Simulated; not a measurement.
# Pd2NdSi3, PBE +U: a self-consistent calculation at fixed positions

Program: an electronic-structure code (development build), plane waves with its own PAW datasets. The cell is a known structure type with other elements put in, then strained and with its atoms displaced. It was generated, and needn't be a real material.

## Input

Lengths are in Å, energies in eV and positions fractional. Keys for the starting density, mixing and convergence are left out.

```yaml
crystal:
  lattice:
    - [5.291431, -0.030907, 0.05845]
    - [-2.672482, 4.582037, 0.025165]
    - [0.046073, 0.049506, 4.231104]
  atoms:
    - { symbol: Pd, position: [0.340518, 0.674464, 0.996651], spin: 1.0 }
    - { symbol: Pd, position: [0.6509, 0.319214, 0.989909], spin: 1.0 }
    - { symbol: Nd, position: [0.004981, 0.992389, 0.025237], spin: 3.0 }
    - { symbol: Si, position: [0.499151, 0.99785, 0.502497] }
    - { symbol: Si, position: [0.500577, 0.491481, 0.491001] }
    - { symbol: Si, position: [0.03155, 0.510469, 0.515035] }
kpoints:
  mp_grid: { grid: [4, 4, 4], shift: [0.5, 0.5, 0.0] }
magnetization:
  spin_polarized: true
scf:
  occupations: { method: fermi_dirac }
hamiltonian:
  pseudopotentials: { kind: paw }
  xc: pbe
  hubbard:
    projectors: all-electron-ortho-atomic
    sites: [{ species: Nd, l: f, u_eff: 4.76 }]
basis:
  ecutwfc: 420
```

## Result

- Free energy: -23186.9941 eV per cell, -3864.4990 eV per atom (its zero depends on the PAW datasets)
- Energy extrapolated to zero smearing: -23186.9594 eV per cell
- Valence electrons: 62
- k-points at the start of the run: 32
- Spin: collinear
- Total spin moment of the cell: about 3.1 μB

Electrons near each atom are the smooth valence density's integral over a sphere (radii in Å: Pd 1.40, Nd 1.40, Si 1.40). The spheres may overlap, only waves up to 11 Å⁻¹ are summed, and the values aren't ionic charges. The spin moments are the program's own, from other spheres that don't overlap.

| Atom | Electrons | Spin moment, μB |
|---|---|---|
| Pd 1 | 17.58 | -0.01 |
| Pd 2 | 17.53 | -0.01 |
| Nd 3 | 11.49 | 3.03 |
| Si 4 | 3.51 | -0.01 |
| Si 5 | 3.47 | -0.01 |
| Si 6 | 3.48 | -0.01 |

Eigenvalues of the Hubbard occupation matrices (spin up; spin down):

- Nd 3 4f: 0.01 0.02 0.02 0.03 1.00 1.00 1.00; 0.00 0.01 0.01 0.01 0.01 0.01 0.01

Long-wave Fourier components of the smooth valence density, as its integral over the cell times exp(-iG·r), in electrons:

| h k l | d, Å | Re | Im |
|---|---|---|---|
| 1 -1 0 | 4.602 | -7.34 | -0.69 |
| 0 1 0 | 4.565 | -5.61 | 0.27 |
| 1 0 0 | 4.554 | -9.24 | -1.22 |
| 0 0 1 | 4.229 | 31.3 | -0.14 |
| 1 0 1 | 3.148 | -5.96 | -1.87 |
| 0 1 1 | 3.140 | -2.13 | -1.47 |
| 1 -1 1 | 3.125 | -3.75 | -2.50 |
| 1 -1 -1 | 3.103 | -4.45 | 1.07 |
| 0 1 -1 | 3.067 | -3.24 | 1.61 |
| 1 0 -1 | 3.052 | -5.20 | 1.13 |
| 1 -2 0 | 2.652 | 25.5 | -0.90 |
| 2 -1 0 | 2.645 | 25.4 | 0.42 |
| 1 1 0 | 2.624 | 25.1 | 1.27 |
| 2 -2 0 | 2.301 | -4.01 | -0.92 |

This state isn't known to be the ground state. An open f shell has many self-consistent states, and a run often ends in a higher one.
